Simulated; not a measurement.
# Sr2CuNOBr2, r2SCAN: a self-consistent calculation at fixed positions

Program: an electronic-structure code (development build), plane waves with its own PAW datasets. The cell is a crystal's, with a point defect. It was generated, and needn't be a real material.

## Input

Lengths are in Å, energies in eV and positions fractional. Keys for the starting density, mixing and convergence are left out.

```yaml
crystal:
  lattice:
    - [-0.019557, 4.10546, -0.034109]
    - [4.136966, -0.019557, -0.022262]
    - [2.106498, 2.116178, -9.011181]
  atoms:
    - { symbol: Sr, position: [0.39672, 0.396993, 0.20407] }
    - { symbol: Sr, position: [0.577909, 0.638102, 0.79805] }
    - { symbol: Cu, position: [0.010806, 0.985759, 0.004313] }
    - { symbol: "N", position: [0.507109, 0.009333, 0.991617] }
    - { symbol: O, position: [0.975963, 0.46453, 0.004854] }
    - { symbol: Br, position: [0.158822, 0.164996, 0.695651] }
    - { symbol: Br, position: [0.86944, 0.83953, 0.291256] }
kpoints:
  mp_grid: { grid: [5, 5, 2], shift: [0.0, 0.5, 0.5] }
magnetization:
  spin_polarized: false
scf:
  occupations: { method: fermi_dirac }
  lower_state_search: "off"
hamiltonian:
  pseudopotentials: { kind: paw }
  xc: r2scan
basis:
  ecutwfc: 500
```

## Result

- Free energy: -20287.2907 eV per cell, -2898.1844 eV per atom (its zero depends on the PAW datasets)
- Energy extrapolated to zero smearing: -20287.2278 eV per cell
- Valence electrons: 64
- k-points at the start of the run: 25
- Spin: not polarised

Electrons near each atom are the smooth valence density's integral over a sphere (radii in Å: Sr 1.40, Cu 1.40, N 1.02, O 0.95, Br 1.40). The spheres may overlap, only waves up to 11 Å⁻¹ are summed, and the values aren't ionic charges.

| Atom | Electrons |
|---|---|
| Sr 1 | 8.04 |
| Sr 2 | 8.06 |
| Cu 3 | 18.75 |
| N 4 | 4.66 |
| O 5 | 5.59 |
| Br 6 | 6.20 |
| Br 7 | 6.25 |

Long-wave Fourier components of the smooth valence density, as its integral over the cell times exp(-iG·r), in electrons:

| h k l | d, Å | Re | Im |
|---|---|---|---|
| 0 0 1 | 8.982 | 30.6 | -0.58 |
| 0 0 2 | 4.491 | 7.42 | -1.28 |
| 0 1 1 | 4.041 | 10.3 | 1.41 |
| 0 1 0 | 4.022 | 10.7 | 0.95 |
| 1 0 1 | 4.016 | 12.6 | -1.87 |
| 1 0 0 | 3.987 | 11.9 | -1.42 |
| 0 1 2 | 3.421 | 9.92 | -0.81 |
| 1 0 2 | 3.412 | 13.5 | -1.32 |
| 0 1 -1 | 3.386 | 11.9 | 0.01 |
| 1 0 -1 | 3.360 | 12.4 | 1.75 |
| 0 0 3 | 2.994 | 19.4 | -0.35 |
| 1 -1 0 | 2.928 | 20.4 | -0.75 |
| 1 1 1 | 2.900 | 21.0 | -2.07 |
| 1 -1 1 | 2.787 | 5.14 | -2.13 |

This state isn't known to be the ground state.
